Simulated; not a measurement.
# Co2Cl2, PBE with spin-orbit coupling: a self-consistent calculation at fixed positions

Program: an electronic-structure code (development build), plane waves with its own PAW datasets. The cell is a known structure type with other elements put in, at an estimated volume. It was generated, and needn't be a real material.

## Input

Lengths are in Å, energies in eV and positions fractional. Keys for the starting density, mixing and convergence are left out.

```yaml
crystal:
  lattice:
    - [2.6927664, 5.38553281, 2.6927664]
    - [2.6927664, 0.0, 2.6927664]
    - [-2.6927664, 0.0, 2.6927664]
  atoms:
    - { symbol: Co, position: [0.0, 0.0, 0.0], spin: 3, spin_axis: [-0.70711, 0.0, 0.70711] }
    - { symbol: Co, position: [0.5, 0.0, 0.5], spin: 3, spin_axis: [-0.70711, 0.0, 0.70711] }
    - { symbol: Cl, position: [0.25, 0.25, 0.0] }
    - { symbol: Cl, position: [0.75, 0.25, 0.5] }
kpoints:
  mp_grid: { grid: [4, 6, 5], shift: [0.5, 0.5, 0.5] }
magnetization:
  noncollinear: true
  spin_orbit: true
scf:
  occupations: { method: gaussian, width: 0.1037 }
hamiltonian:
  pseudopotentials: { kind: paw_fr }
  xc: pbe
basis:
  ecutwfc: 420
```

## Result

- Free energy: -12411.4079 eV per cell, -3102.8520 eV per atom (its zero depends on the PAW datasets)
- Energy extrapolated to zero smearing: -12411.3930 eV per cell
- Valence electrons: 48
- k-points at the start of the run: 72
- Spin: spinor wavefunctions
- Total spin moment of the cell: about (-2.8, 0.0, 2.8) μB

Electrons near each atom are the smooth valence density's integral over a sphere (radii in Å: Co 1.39, Cl 1.28). The spheres may overlap, only waves up to 11 Å⁻¹ are summed, and the values aren't ionic charges. The spin moments are the program's own, under a smooth weight round each atom that overlaps its neighbours', so an atom can show some of a neighbour's spin and they needn't add up to the total.

| Atom | Electrons | Spin moment (x, y, z), μB |
|---|---|---|
| Co 1 | 16.46 | -1.29, 0.00, 1.29 |
| Co 2 | 16.46 | -1.29, 0.00, 1.29 |
| Cl 3 | 6.36 | -0.10, 0.00, 0.10 |
| Cl 4 | 6.36 | -0.10, 0.00, 0.10 |

Long-wave Fourier components of the smooth valence density, as its integral over the cell times exp(-iG·r), in electrons:

| h k l | d, Å | Re | Im |
|---|---|---|---|
| 0 1 0 | 3.109 | 25.6 | -7.26 |
| 1 0 1 | 3.109 | 25.6 | -7.26 |
| 1 0 -1 | 3.109 | 25.6 | -7.26 |
| 2 1 0 | 3.109 | 25.6 | 7.26 |
| 2 0 0 | 2.693 | 17.9 | 0.00 |
| 1 1 1 | 2.693 | 17.9 | 0.00 |
| 1 1 -1 | 2.693 | 17.9 | 0.00 |
| 1 -1 1 | 1.904 | 20.8 | 0.00 |
| 1 -1 -1 | 1.904 | 20.8 | 0.00 |
| 3 1 1 | 1.904 | 20.8 | 0.00 |
| 3 1 -1 | 1.904 | 20.8 | 0.00 |
| 0 0 2 | 1.904 | 20.8 | 0.00 |
| 2 2 0 | 1.904 | 20.8 | 0.00 |
| 2 -1 0 | 1.624 | 15.8 | -0.93 |

This state isn't known to be the ground state.
